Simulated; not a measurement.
# Mn2Li2O4, PBE with spin-orbit coupling: a self-consistent calculation at fixed positions

Program: an electronic-structure code (development build), plane waves with its own PAW datasets. The cell is strained, with displaced atoms. It was generated, and needn't be a real material.

## Input

Lengths are in Å, energies in eV and positions fractional. Keys for the starting density, mixing and convergence are left out.

```yaml
crystal:
  lattice:
    - [2.899393, -8.0e-05, 0.000297]
    - [-0.000164, 5.945973, 0.000737]
    - [0.000484, 0.000585, 4.719361]
  atoms:
    - { symbol: Mn, position: [0.207616, 0.643301, 0.266535], spin: 4.5, spin_axis: [0.0001, 0.00012, 1.0] }
    - { symbol: Mn, position: [0.751947, 0.373152, 0.748224], spin: -4.5, spin_axis: [0.0001, 0.00012, 1.0] }
    - { symbol: Li, position: [0.240659, 0.103746, 0.262866] }
    - { symbol: Li, position: [0.764547, 0.870937, 0.771763] }
    - { symbol: O, position: [0.228375, 0.145405, 0.736425] }
    - { symbol: O, position: [0.699243, 0.846794, 0.228675] }
    - { symbol: O, position: [0.224538, 0.601462, 0.748952] }
    - { symbol: O, position: [0.750842, 0.406092, 0.25158] }
kpoints:
  mp_grid: { grid: [6, 3, 4], shift: [0.0, 0.5, 0.5] }
magnetization:
  noncollinear: true
  spin_orbit: true
scf:
  occupations: { method: fermi_dirac, width: 0.0221 }
hamiltonian:
  pseudopotentials: { kind: paw_fr }
  xc: pbe
basis:
  ecutwfc: 420
```

## Result

- Free energy: -10481.5309 eV per cell, -1310.1914 eV per atom (its zero depends on the PAW datasets)
- Energy extrapolated to zero smearing: -10481.5309 eV per cell
- Valence electrons: 60
- k-points at the start of the run: 72
- Spin: spinor wavefunctions
- Total spin moment of the cell: about (0.0, 0.0, 0.0) μB

Electrons near each atom are the smooth valence density's integral over a sphere (radii in Å: Mn 1.40, Li 1.40, O 0.95). The spheres may overlap, only waves up to 11 Å⁻¹ are summed, and the values aren't ionic charges. The spin moments are the program's own, under a smooth weight round each atom that overlaps its neighbours', so an atom can show some of a neighbour's spin and they needn't add up to the total.

| Atom | Electrons | Spin moment (x, y, z), μB |
|---|---|---|
| Mn 1 | 14.97 | 0.00, 0.00, 3.35 |
| Mn 2 | 14.76 | 0.00, 0.01, -3.37 |
| Li 3 | 2.94 | 0.00, 0.00, 0.00 |
| Li 4 | 3.01 | 0.00, 0.00, 0.01 |
| O 5 | 5.65 | 0.00, 0.00, -0.32 |
| O 6 | 5.72 | 0.00, 0.00, 0.46 |
| O 7 | 5.68 | 0.00, 0.00, -0.15 |
| O 8 | 5.64 | 0.00, 0.00, 0.11 |

Long-wave Fourier components of the smooth valence density, as its integral over the cell times exp(-iG·r), in electrons:

| h k l | d, Å | Re | Im |
|---|---|---|---|
| 0 1 0 | 5.946 | -16.4 | 1.57 |
| 0 0 1 | 4.719 | -1.13 | 0.08 |
| 0 1 1 | 3.697 | 17.7 | -0.39 |
| 0 1 -1 | 3.696 | -15.5 | 1.17 |
| 0 2 0 | 2.973 | -1.86 | 0.05 |
| 1 0 0 | 2.899 | 3.00 | 0.22 |
| 1 -1 0 | 2.606 | -12.2 | -2.31 |
| 1 1 0 | 2.606 | 7.41 | -0.73 |
| 0 2 1 | 2.516 | -6.43 | 3.34 |
| 0 2 -1 | 2.515 | 6.53 | 0.66 |
| 1 0 1 | 2.471 | -6.32 | 2.13 |
| 1 0 -1 | 2.470 | 5.42 | 1.84 |
| 0 0 2 | 2.360 | -34.9 | 0.75 |
| 1 1 1 | 2.282 | 6.74 | 1.43 |

This state isn't known to be the ground state.
